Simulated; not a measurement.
# Au, a composed functional: a self-consistent calculation at fixed positions

Program: an electronic-structure code (development build), plane waves with its own PAW datasets. The system is an isolated atom, molecule or cluster in a periodic box.

## Input

Lengths are in Å, energies in eV and positions fractional. Keys for the starting density, mixing and convergence are left out.

```yaml
crystal:
  lattice:
    - [8.61078, 0.0, 0.0]
    - [0.0, 8.469013, 0.0]
    - [0.0, 0.0, 9.8446]
  atoms:
    - { symbol: Au, position: [0.463984, 0.223177, 0.42829] }
kpoints:
  mp_grid: { grid: [1, 1, 1], shift: [0.0, 0.0, 0.0] }
magnetization:
  spin_polarized: false
scf:
  occupations: { method: fermi_dirac }
  lower_state_search: "off"
hamiltonian:
  pseudopotentials: { kind: paw }
  xc: { exchange: { rpw86: 0.4, slater: 0.6 }, correlation: pbe }
basis:
  ecutwfc: 420
```

## Result

- Free energy: -12950.4113 eV per cell, -12950.4113 eV per atom (its zero depends on the PAW datasets)
- Energy extrapolated to zero smearing: -12950.3418 eV per cell
- Valence electrons: 19
- k-points at the start of the run: 1
- Spin: not polarised

Electrons near each atom are the smooth valence density's integral over a sphere (radii in Å: Au 1.40). The spheres may overlap, only waves up to 11 Å⁻¹ are summed, and the values aren't ionic charges.

| Atom | Electrons |
|---|---|
| Au 1 | 17.55 |

Long-wave Fourier components of the smooth valence density, as its integral over the cell times exp(-iG·r), in electrons:

| h k l | d, Å | Re | Im |
|---|---|---|---|
| 0 0 1 | 9.845 | -16.3 | -7.87 |
| 1 0 0 | 8.611 | -17.3 | -3.99 |
| 0 1 0 | 8.469 | 2.98 | -17.5 |
| 1 0 1 | 6.481 | 13.2 | 10.6 |
| 1 0 -1 | 6.481 | 16.5 | -3.78 |
| 0 1 1 | 6.420 | -9.82 | 13.8 |
| 0 1 -1 | 6.420 | 4.71 | 16.3 |
| 1 1 0 | 6.038 | -6.42 | 15.4 |
| 1 -1 0 | 6.038 | 0.96 | -16.7 |
| 1 1 1 | 5.147 | 11.9 | -10.6 |
| 1 1 -1 | 5.147 | -0.89 | -15.9 |
| 1 -1 1 | 5.147 | -7.75 | 13.9 |
| 1 -1 -1 | 5.147 | 6.10 | 14.7 |
| 0 0 2 | 4.922 | 9.74 | 12.3 |

This state isn't known to be the ground state.
